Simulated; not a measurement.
# PdRb2Br6, LDA: a self-consistent calculation at fixed positions

Program: an electronic-structure code (development build), plane waves with its own PAW datasets. The cell is strained, with displaced atoms. It was generated, and needn't be a real material.

## Input

Lengths are in Å, energies in eV and positions fractional. Keys for the starting density, mixing and convergence are left out.

```yaml
crystal:
  lattice:
    - [-0.03694, 5.007901, 5.018189]
    - [4.932469, 0.024316, 4.956934]
    - [4.971, 4.985177, -0.014215]
  atoms:
    - { symbol: Pd, position: [0.980053, 0.009106, 0.994829] }
    - { symbol: Rb, position: [0.275043, 0.224084, 0.268913] }
    - { symbol: Rb, position: [0.737202, 0.769582, 0.783649] }
    - { symbol: Br, position: [0.753447, 0.190999, 0.293322] }
    - { symbol: Br, position: [0.28924, 0.775405, 0.215897] }
    - { symbol: Br, position: [0.255064, 0.70755, 0.777972] }
    - { symbol: Br, position: [0.75334, 0.283508, 0.754414] }
    - { symbol: Br, position: [0.262154, 0.260868, 0.73925] }
    - { symbol: Br, position: [0.743954, 0.77631, 0.24473] }
kpoints:
  mp_grid: { grid: [3, 3, 3], shift: [0.0, 0.5, 0.5] }
magnetization:
  spin_polarized: false
scf:
  occupations: { method: fermi_dirac }
  lower_state_search: "off"
hamiltonian:
  pseudopotentials: { kind: paw }
  xc: lda
basis:
  ecutwfc: 420
```

## Result

- Free energy: -29357.2840 eV per cell, -3261.9204 eV per atom (its zero depends on the PAW datasets)
- Energy extrapolated to zero smearing: -29357.2554 eV per cell
- Valence electrons: 78
- k-points at the start of the run: 14
- Spin: not polarised

Electrons near each atom are the smooth valence density's integral over a sphere (radii in Å: Pd 1.40, Rb 1.40, Br 1.40). The spheres may overlap, only waves up to 11 Å⁻¹ are summed, and the values aren't ionic charges.

| Atom | Electrons |
|---|---|
| Pd 1 | 17.41 |
| Rb 2 | 7.46 |
| Rb 3 | 7.47 |
| Br 4 | 6.08 |
| Br 5 | 6.01 |
| Br 6 | 6.01 |
| Br 7 | 6.12 |
| Br 8 | 5.99 |
| Br 9 | 6.13 |

Long-wave Fourier components of the smooth valence density, as its integral over the cell times exp(-iG·r), in electrons:

| h k l | d, Å | Re | Im |
|---|---|---|---|
| 1 0 0 | 5.800 | 12.0 | 2.11 |
| 0 0 1 | 5.765 | 17.0 | 0.64 |
| 1 1 1 | 5.743 | 15.2 | 1.59 |
| 0 1 0 | 5.706 | 18.4 | -0.66 |
| 1 1 0 | 4.994 | 11.2 | 2.40 |
| 1 0 1 | 4.984 | 11.9 | 3.23 |
| 0 1 1 | 4.970 | 12.3 | -1.06 |
| 1 0 -1 | 3.550 | 14.9 | -0.09 |
| 2 1 1 | 3.545 | 15.3 | 4.41 |
| 1 1 2 | 3.520 | 14.8 | 0.20 |
| 1 -1 0 | 3.518 | 15.2 | 4.60 |
| 0 1 -1 | 3.511 | 14.4 | 7.59 |
| 1 2 1 | 3.496 | 15.0 | -5.16 |
| 2 1 0 | 3.030 | 11.2 | 2.53 |

This state isn't known to be the ground state.
